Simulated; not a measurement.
# Zr2Cl2Br6, a composed functional: a self-consistent calculation at fixed positions

Program: an electronic-structure code (development build), plane waves with its own PAW datasets. The cell is a known structure type with other elements put in, at an estimated volume. It was generated, and needn't be a real material.

## Input

Lengths are in Å, energies in eV and positions fractional. Keys for the starting density, mixing and convergence are left out.

```yaml
crystal:
  lattice:
    - [7.19317, 0.0, 0.0]
    - [-3.596585, 6.229472, 0.0]
    - [0.0, 0.0, 6.097882]
  atoms:
    - { symbol: Zr, position: [0.0, 0.0, 0.0] }
    - { symbol: Zr, position: [0.0, 0.0, 0.5] }
    - { symbol: Cl, position: [0.3333, 0.6667, 0.75] }
    - { symbol: Cl, position: [0.6666, 0.3333, 0.25] }
    - { symbol: Br, position: [0.1666, 0.3332, 0.25] }
    - { symbol: Br, position: [0.8334, 0.1666, 0.75] }
    - { symbol: Br, position: [0.6668, 0.8334, 0.25] }
    - { symbol: Br, position: [0.8334, 0.6668, 0.75] }
    - { symbol: Br, position: [0.1666, 0.8334, 0.25] }
    - { symbol: Br, position: [0.3332, 0.1666, 0.75] }
kpoints:
  mp_grid: { grid: [3, 3, 3], shift: [0.0, 0.0, 0.0] }
magnetization:
  spin_polarized: false
scf:
  occupations: { method: tetrahedron }
  lower_state_search: "off"
hamiltonian:
  pseudopotentials: { kind: paw }
  xc: { exchange: { slater: 0.26, pbe: 0.74 }, correlation: lyp }
basis:
  ecutwfc: 420
```

## Result

- Free energy: -26926.8389 eV per cell, -2692.6839 eV per atom (its zero depends on the PAW datasets)
- Valence electrons: 80
- k-points at the start of the run: 8
- Spin: not polarised

Electrons near each atom are the smooth valence density's integral over a sphere (radii in Å: Zr 1.40, Cl 1.28, Br 1.40). The spheres may overlap, only waves up to 11 Å⁻¹ are summed, and the values aren't ionic charges.

| Atom | Electrons |
|---|---|
| Zr 1 | 10.21 |
| Zr 2 | 10.21 |
| Cl 3 | 6.08 |
| Cl 4 | 6.08 |
| Br 5 | 6.15 |
| Br 6 | 6.15 |
| Br 7 | 6.15 |
| Br 8 | 6.15 |
| Br 9 | 6.15 |
| Br 10 | 6.15 |

Long-wave Fourier components of the smooth valence density, as its integral over the cell times exp(-iG·r), in electrons:

| h k l | d, Å | Re | Im |
|---|---|---|---|
| 0 1 0 | 6.229 | 19.0 | 0.00 |
| 1 0 0 | 6.229 | 19.0 | 0.00 |
| 1 -1 0 | 6.229 | 19.0 | 0.00 |
| 0 1 1 | 4.358 | -1.26 | 0.00 |
| 0 1 -1 | 4.358 | 1.26 | 0.00 |
| 1 0 1 | 4.358 | 1.26 | 0.00 |
| 1 0 -1 | 4.358 | -1.26 | 0.00 |
| 1 -1 1 | 4.358 | -1.26 | 0.00 |
| 1 -1 -1 | 4.358 | 1.26 | 0.00 |
| 1 1 0 | 3.597 | 15.4 | 0.00 |
| 1 -2 0 | 3.597 | 15.4 | 0.00 |
| 2 -1 0 | 3.597 | 15.4 | 0.01 |
| 0 2 0 | 3.115 | -0.41 | 0.00 |
| 2 0 0 | 3.115 | -0.41 | 0.00 |

This state isn't known to be the ground state.
